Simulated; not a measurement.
# Na4Cu4O4, PBE: a self-consistent calculation at fixed positions

Program: an electronic-structure code (development build), plane waves with its own PAW datasets. The cell is a slab in vacuum. It was generated, and needn't be a real material.

## Input

Lengths are in Å, energies in eV and positions fractional. Keys for the starting density, mixing and convergence are left out.

```yaml
crystal:
  lattice:
    - [6.85575, 0.0, 0.0]
    - [1.402036, -4.143899, 0.0]
    - [0.0, 0.0, 20.20380493]
  atoms:
    - { symbol: Na, position: [0.151723, 0.676235, 0.39364982] }
    - { symbol: Na, position: [0.111209, 0.65901, 0.60635018] }
    - { symbol: Na, position: [0.784233, 0.344856, 0.60533106] }
    - { symbol: Na, position: [0.825656, 0.321734, 0.39504391] }
    - { symbol: Cu, position: [0.486571, 0.992449, 0.40280322] }
    - { symbol: Cu, position: [0.160945, 0.157796, 0.49976195] }
    - { symbol: Cu, position: [0.453176, 0.000853, 0.59783626] }
    - { symbol: Cu, position: [0.776086, 0.847486, 0.50162281] }
    - { symbol: O, position: [0.75941, 0.849857, 0.5956891] }
    - { symbol: O, position: [0.794995, 0.837285, 0.40468821] }
    - { symbol: O, position: [0.183476, 0.171222, 0.40324432] }
    - { symbol: O, position: [0.144584, 0.138385, 0.597175] }
kpoints:
  mp_grid: { grid: [3, 4, 1], shift: [0.5, 0.0, 0.0] }
magnetization:
  spin_polarized: false
scf:
  occupations: { method: fermi_dirac }
hamiltonian:
  pseudopotentials: { kind: paw }
  xc: pbe
basis:
  ecutwfc: 420
efield:
  axis: 3
  dipole_correction: true
  amplitude: 0.083
```

## Result

- Free energy: -34716.0549 eV per cell, -2893.0046 eV per atom (its zero depends on the PAW datasets)
- Energy extrapolated to zero smearing: -34716.0546 eV per cell
- Valence electrons: 136
- k-points at the start of the run: 7
- Spin: not polarised

Electrons near each atom are the smooth valence density's integral over a sphere (radii in Å: Na 1.40, Cu 1.40, O 0.95). The spheres may overlap, only waves up to 11 Å⁻¹ are summed, and the values aren't ionic charges.

| Atom | Electrons |
|---|---|
| Na 1 | 8.49 |
| Na 2 | 8.50 |
| Na 3 | 8.48 |
| Na 4 | 8.49 |
| Cu 5 | 18.49 |
| Cu 6 | 18.57 |
| Cu 7 | 18.46 |
| Cu 8 | 18.67 |
| O 9 | 5.62 |
| O 10 | 5.60 |
| O 11 | 5.61 |
| O 12 | 5.59 |

Long-wave Fourier components of the smooth valence density, as its integral over the cell times exp(-iG·r), in electrons:

| h k l | d, Å | Re | Im |
|---|---|---|---|
| 0 0 1 | 20.204 | -116 | 0.25 |
| 0 0 2 | 10.102 | 66.2 | -0.38 |
| 0 0 3 | 6.735 | -7.20 | 0.36 |
| 1 0 0 | 6.494 | 2.01 | 0.64 |
| 1 0 1 | 6.183 | -3.34 | -0.92 |
| 1 0 -1 | 6.183 | -3.46 | -1.07 |
| 1 0 2 | 5.463 | 7.04 | 1.74 |
| 1 0 -2 | 5.463 | 7.23 | 2.05 |
| 0 0 4 | 5.051 | -36.7 | -0.25 |
| 1 0 3 | 4.675 | -12.0 | -2.68 |
| 1 0 -3 | 4.675 | -12.2 | -3.15 |
| 1 1 0 | 4.148 | -48.4 | -9.70 |
| 0 1 0 | 4.144 | 48.1 | 0.54 |
| 1 1 1 | 4.063 | 44.4 | 8.50 |

This state isn't known to be the ground state.
